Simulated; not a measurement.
# O7As2Mg2, a composed functional: a self-consistent calculation at fixed positions

Program: an electronic-structure code (development build), plane waves with its own PAW datasets. The cell is strained, with displaced atoms. It was generated, and needn't be a real material.

## Input

Lengths are in Å, energies in eV and positions fractional. Keys for the starting density, mixing and convergence are left out.

```yaml
crystal:
  lattice:
    - [3.292091, 4.064848, -0.020603]
    - [3.355485, -4.113913, -0.02611]
    - [1.185931, -0.011503, -4.616961]
  atoms:
    - { symbol: O, position: [0.397866, 0.066733, 0.296686] }
    - { symbol: O, position: [0.928398, 0.605972, 0.720326] }
    - { symbol: O, position: [0.606434, 0.921369, 0.729453] }
    - { symbol: O, position: [0.076145, 0.389836, 0.265416] }
    - { symbol: As, position: [0.232352, 0.22972, 0.106947] }
    - { symbol: As, position: [0.759034, 0.775529, 0.873742] }
    - { symbol: O, position: [0.403449, 0.394467, 0.756563] }
    - { symbol: O, position: [0.58797, 0.574997, 0.244377] }
    - { symbol: O, position: [0.009667, 0.005645, 0.994218] }
    - { symbol: Mg, position: [0.31559, 0.696353, 0.478514] }
    - { symbol: Mg, position: [0.719464, 0.307189, 0.493099] }
kpoints:
  mp_grid: { grid: [4, 4, 4], shift: [0.0, 0.5, 0.0] }
magnetization:
  spin_polarized: false
scf:
  occupations: { method: fermi_dirac }
  lower_state_search: "off"
hamiltonian:
  pseudopotentials: { kind: paw }
  xc: { exchange: rpw86, correlation: lyp }
basis:
  ecutwfc: 420
```

## Result

- Free energy: -17661.8078 eV per cell, -1605.6189 eV per atom (its zero depends on the PAW datasets)
- Energy extrapolated to zero smearing: -17661.8078 eV per cell
- Valence electrons: 92
- k-points at the start of the run: 32
- Spin: not polarised

Electrons near each atom are the smooth valence density's integral over a sphere (radii in Å: O 0.95, As 1.40, Mg 1.40). The spheres may overlap, only waves up to 11 Å⁻¹ are summed, and the values aren't ionic charges.

| Atom | Electrons |
|---|---|
| O 1 | 5.93 |
| O 2 | 5.97 |
| O 3 | 6.34 |
| O 4 | 6.11 |
| As 5 | 17.64 |
| As 6 | 17.81 |
| O 7 | 5.82 |
| O 8 | 5.77 |
| O 9 | 5.90 |
| Mg 10 | 9.65 |
| Mg 11 | 9.60 |

Long-wave Fourier components of the smooth valence density, as the integral over the cell of the density times exp(-iG·r), in electrons:

| h k l | d, Å | Re | Im |
|---|---|---|---|
| 0 1 0 | 5.088 | -4.78 | -0.84 |
| 1 0 0 | 5.018 | -5.58 | -0.04 |
| 0 0 1 | 4.609 | 3.44 | -0.12 |
| 1 -1 0 | 4.089 | 16.9 | 1.66 |
| 0 1 1 | 3.824 | -7.60 | 0.37 |
| 1 0 1 | 3.791 | -9.08 | -0.96 |
| 1 1 0 | 3.213 | -15.4 | -2.20 |
| 0 1 -1 | 3.115 | 28.0 | -2.43 |
| 1 0 -1 | 3.101 | 28.5 | -1.71 |
| 1 -1 -1 | 3.060 | 32.3 | -1.79 |
| 1 -1 1 | 3.057 | 32.0 | 2.52 |
| 1 1 1 | 3.023 | -35.4 | -2.04 |
| 0 2 0 | 2.544 | -13.0 | 1.61 |
| 1 -2 0 | 2.523 | 9.78 | 0.46 |

This state isn't known to be the ground state.
